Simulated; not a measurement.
# Sc4Se8Ga, a composed functional: a self-consistent calculation at fixed positions

Program: an electronic-structure code (development build), plane waves with its own PAW datasets. The cell is a known structure type with other elements put in, at an estimated volume. It was generated, and needn't be a real material.

## Input

Lengths are in Å, energies in eV and positions fractional. Keys for the starting density, mixing and convergence are left out.

```yaml
crystal:
  lattice:
    - [0.0, 5.316595, 5.316595]
    - [5.316595, 0.0, 5.316595]
    - [5.316595, 5.316595, 0.0]
  atoms:
    - { symbol: Sc, position: [0.3969, 0.3969, 0.3969] }
    - { symbol: Sc, position: [0.8093, 0.3969, 0.3969] }
    - { symbol: Sc, position: [0.3969, 0.3969, 0.8093] }
    - { symbol: Sc, position: [0.3969, 0.8093, 0.3969] }
    - { symbol: Se, position: [0.6357, 0.6357, 0.6357] }
    - { symbol: Se, position: [0.0929, 0.6357, 0.6357] }
    - { symbol: Se, position: [0.6357, 0.6357, 0.0929] }
    - { symbol: Se, position: [0.6357, 0.0929, 0.6357] }
    - { symbol: Se, position: [0.1344, 0.1344, 0.1344] }
    - { symbol: Se, position: [0.5968, 0.1344, 0.1344] }
    - { symbol: Se, position: [0.1344, 0.1344, 0.5968] }
    - { symbol: Se, position: [0.1344, 0.5968, 0.1344] }
    - { symbol: Ga, position: [0.0, 0.0, 0.0] }
kpoints:
  mp_grid: { grid: [3, 3, 3], shift: [0.0, 0.0, 0.0] }
magnetization:
  spin_polarized: false
scf:
  occupations: { method: fermi_dirac, width: 0.0157 }
  lower_state_search: "off"
hamiltonian:
  pseudopotentials: { kind: paw }
  xc: { exchange: { rpw86: 0.2, slater: 0.8 }, correlation: lyp }
basis:
  ecutwfc: 420
```

## Result

- Free energy: -55070.2433 eV per cell, -4236.1726 eV per atom (its zero depends on the PAW datasets)
- Energy extrapolated to zero smearing: -55070.2378 eV per cell
- Valence electrons: 185
- k-points at the start of the run: 4
- Spin: not polarised

Electrons near each atom are the smooth valence density's integral over a sphere (radii in Å: Sc 1.40, Se 1.40, Ga 1.40). The spheres may overlap, only waves up to 11 Å⁻¹ are summed, and the values aren't ionic charges.

| Atom | Electrons |
|---|---|
| Sc 1 | 9.68 |
| Sc 2 | 9.68 |
| Sc 3 | 9.68 |
| Sc 4 | 9.68 |
| Se 5 | 15.07 |
| Se 6 | 15.07 |
| Se 7 | 15.07 |
| Se 8 | 15.07 |
| Se 9 | 15.02 |
| Se 10 | 15.02 |
| Se 11 | 15.02 |
| Se 12 | 15.02 |
| Ga 13 | 12.02 |

Long-wave Fourier components of the smooth valence density, as its integral over the cell times exp(-iG·r), in electrons:

| h k l | d, Å | Re | Im |
|---|---|---|---|
| 0 0 1 | 6.139 | -6.82 | -7.59 |
| 0 1 0 | 6.139 | -6.82 | -7.59 |
| 1 0 0 | 6.139 | -6.82 | -7.59 |
| 1 1 1 | 6.139 | -6.82 | 7.59 |
| 0 1 1 | 5.317 | 6.88 | 0.00 |
| 1 0 1 | 5.317 | 6.88 | 0.00 |
| 1 1 0 | 5.317 | 6.88 | 0.00 |
| 1 2 1 | 3.759 | 13.6 | 0.00 |
| 2 1 1 | 3.759 | 13.6 | 0.00 |
| 0 1 -1 | 3.759 | 13.6 | 0.00 |
| 1 0 -1 | 3.759 | 13.6 | 0.00 |
| 1 1 2 | 3.759 | 13.6 | 0.00 |
| 1 -1 0 | 3.759 | 13.6 | 0.00 |
| 0 1 2 | 3.206 | 15.4 | -9.25 |

This state isn't known to be the ground state.
